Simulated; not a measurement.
# Au2Yb2Sb2, PBE: a self-consistent calculation at fixed positions

Program: an electronic-structure code (development build), plane waves with its own PAW datasets. The cell is strained, with displaced atoms. It was generated, and needn't be a real material.

## Input

Lengths are in Å, energies in eV and positions fractional. Keys for the starting density, mixing and convergence are left out.

```yaml
crystal:
  lattice:
    - [4.661505, 0.039745, 0.01931]
    - [-2.296332, 3.946575, 0.080611]
    - [0.032183, 0.173714, 8.229077]
  atoms:
    - { symbol: Au, position: [0.351394, 0.711159, 0.058052] }
    - { symbol: Au, position: [0.666203, 0.331664, 0.53404] }
    - { symbol: Yb, position: [0.01051, 0.002182, 0.249129] }
    - { symbol: Yb, position: [0.960199, 0.967222, 0.758976] }
    - { symbol: Sb, position: [0.356304, 0.709952, 0.469786] }
    - { symbol: Sb, position: [0.655434, 0.316321, 0.968784] }
kpoints:
  mp_grid: { grid: [5, 5, 3], shift: [0.5, 0.5, 0.5] }
magnetization:
  spin_polarized: false
scf:
  occupations: { method: fermi_dirac }
  lower_state_search: "off"
hamiltonian:
  pseudopotentials: { kind: paw }
  xc: pbe
basis:
  ecutwfc: 420
```

## Result

- Free energy: -66861.7659 eV per cell, -11143.6277 eV per atom (its zero depends on the PAW datasets)
- Energy extrapolated to zero smearing: -66861.6915 eV per cell
- Valence electrons: 116
- k-points at the start of the run: 38
- Spin: not polarised

Electrons near each atom are the smooth valence density's integral over a sphere (radii in Å: Au 1.40, Yb 1.40, Sb 1.40). The spheres may overlap, only waves up to 11 Å⁻¹ are summed, and the values aren't ionic charges.

| Atom | Electrons |
|---|---|
| Au 1 | 17.97 |
| Au 2 | 17.94 |
| Yb 3 | 22.02 |
| Yb 4 | 22.00 |
| Sb 5 | 13.26 |
| Sb 6 | 13.29 |

Long-wave Fourier components of the smooth valence density, as the integral over the cell of the density times exp(-iG·r), in electrons:

| h k l | d, Å | Re | Im |
|---|---|---|---|
| 0 0 1 | 8.223 | 0.62 | -2.52 |
| 0 0 2 | 4.111 | 6.34 | -5.47 |
| 1 0 0 | 4.048 | 8.60 | 4.84 |
| 1 -1 0 | 3.988 | 8.98 | -2.04 |
| 0 1 0 | 3.963 | 19.7 | 5.61 |
| 1 0 1 | 3.674 | -14.6 | -4.20 |
| 0 1 1 | 3.633 | 9.96 | 4.07 |
| 1 -1 -1 | 3.611 | -7.13 | 2.97 |
| 1 0 -1 | 3.591 | 16.0 | -6.05 |
| 1 -1 1 | 3.567 | 8.15 | 6.33 |
| 0 1 -1 | 3.511 | -3.89 | 5.98 |
| 1 0 2 | 2.927 | -54.3 | 4.18 |
| 0 1 2 | 2.918 | -41.5 | 0.18 |
| 1 -1 -2 | 2.885 | -53.5 | -7.70 |

This state isn't known to be the ground state.
